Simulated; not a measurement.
# O6Pt6TeNi, r2SCAN: a self-consistent calculation at fixed positions

Program: an electronic-structure code (development build), plane waves with its own PAW datasets. The cell is a crystal's, with a point defect. It was generated, and needn't be a real material.

## Input

Lengths are in Å, energies in eV and positions fractional. Keys for the starting density, mixing and convergence are left out.

```yaml
crystal:
  lattice:
    - [4.401744, 2.433755, 2.822895]
    - [-4.449321, 2.475634, 2.858829]
    - [0.012479, -4.973404, 2.89763]
  atoms:
    - { symbol: O, position: [0.283294, 0.943304, 0.12596] }
    - { symbol: O, position: [0.109314, 0.286704, 0.955367] }
    - { symbol: O, position: [0.955777, 0.11333, 0.290939] }
    - { symbol: O, position: [0.719193, 0.044086, 0.884382] }
    - { symbol: O, position: [0.890589, 0.708808, 0.044229] }
    - { symbol: O, position: [0.057542, 0.896253, 0.709092] }
    - { symbol: Pt, position: [0.149116, 0.273447, 0.559577] }
    - { symbol: Pt, position: [0.571996, 0.157238, 0.271258] }
    - { symbol: Pt, position: [0.284445, 0.576429, 0.156371] }
    - { symbol: Pt, position: [0.833997, 0.719053, 0.421266] }
    - { symbol: Pt, position: [0.428666, 0.852047, 0.718321] }
    - { symbol: Pt, position: [0.706848, 0.422662, 0.846641] }
    - { symbol: Te, position: [0.998805, 0.000332, 0.99355] }
    - { symbol: Ni, position: [0.696175, 0.869233, 0.122719] }
kpoints:
  mp_grid: { grid: [3, 3, 3], shift: [0.0, 0.0, 0.0] }
magnetization:
  spin_polarized: false
scf:
  occupations: { method: fermi_dirac }
  lower_state_search: "off"
hamiltonian:
  pseudopotentials: { kind: paw }
  xc: r2scan
total_charge: 2
basis:
  ecutwfc: 500
```

## Result

- Free energy: -91471.3623 eV per cell, -6533.6687 eV per atom (its zero depends on the PAW datasets)
- Energy extrapolated to zero smearing: -91471.1317 eV per cell
- Valence electrons: 176
- k-points at the start of the run: 14
- Spin: not polarised

Electrons near each atom are the smooth valence density's integral over a sphere (radii in Å: O 0.95, Pt 1.40, Te 1.40, Ni 1.38). The spheres may overlap, only waves up to 11 Å⁻¹ are summed, and the values aren't ionic charges.

| Atom | Electrons |
|---|---|
| O 1 | 5.87 |
| O 2 | 5.91 |
| O 3 | 5.97 |
| O 4 | 6.05 |
| O 5 | 6.09 |
| O 6 | 5.88 |
| Pt 7 | 16.80 |
| Pt 8 | 17.08 |
| Pt 9 | 16.67 |
| Pt 10 | 16.86 |
| Pt 11 | 16.75 |
| Pt 12 | 16.65 |
| Te 13 | 17.57 |
| Ni 14 | 20.63 |

Long-wave Fourier components of the smooth valence density, as its integral over the cell times exp(-iG·r), in electrons:

| h k l | d, Å | Re | Im |
|---|---|---|---|
| 0 1 0 | 5.702 | 25.7 | 11.4 |
| 0 0 1 | 5.658 | 24.9 | -13.2 |
| 1 0 0 | 5.635 | 6.00 | 15.9 |
| 1 -1 0 | 4.425 | 13.5 | 13.8 |
| 0 1 -1 | 4.339 | 3.41 | 13.9 |
| 1 0 -1 | 4.303 | -9.22 | 7.89 |
| 0 1 1 | 3.756 | 15.4 | 2.46 |
| 1 0 1 | 3.741 | 5.74 | 13.9 |
| 1 1 0 | 3.690 | -10.9 | 4.01 |
| 1 -1 1 | 3.489 | 8.03 | 3.28 |
| 1 -1 -1 | 3.482 | -11.1 | 12.9 |
| 1 1 -1 | 3.389 | -16.4 | -3.69 |
| 1 1 1 | 2.860 | 50.8 | 16.3 |
| 0 2 0 | 2.851 | -5.39 | 13.0 |

This state isn't known to be the ground state.
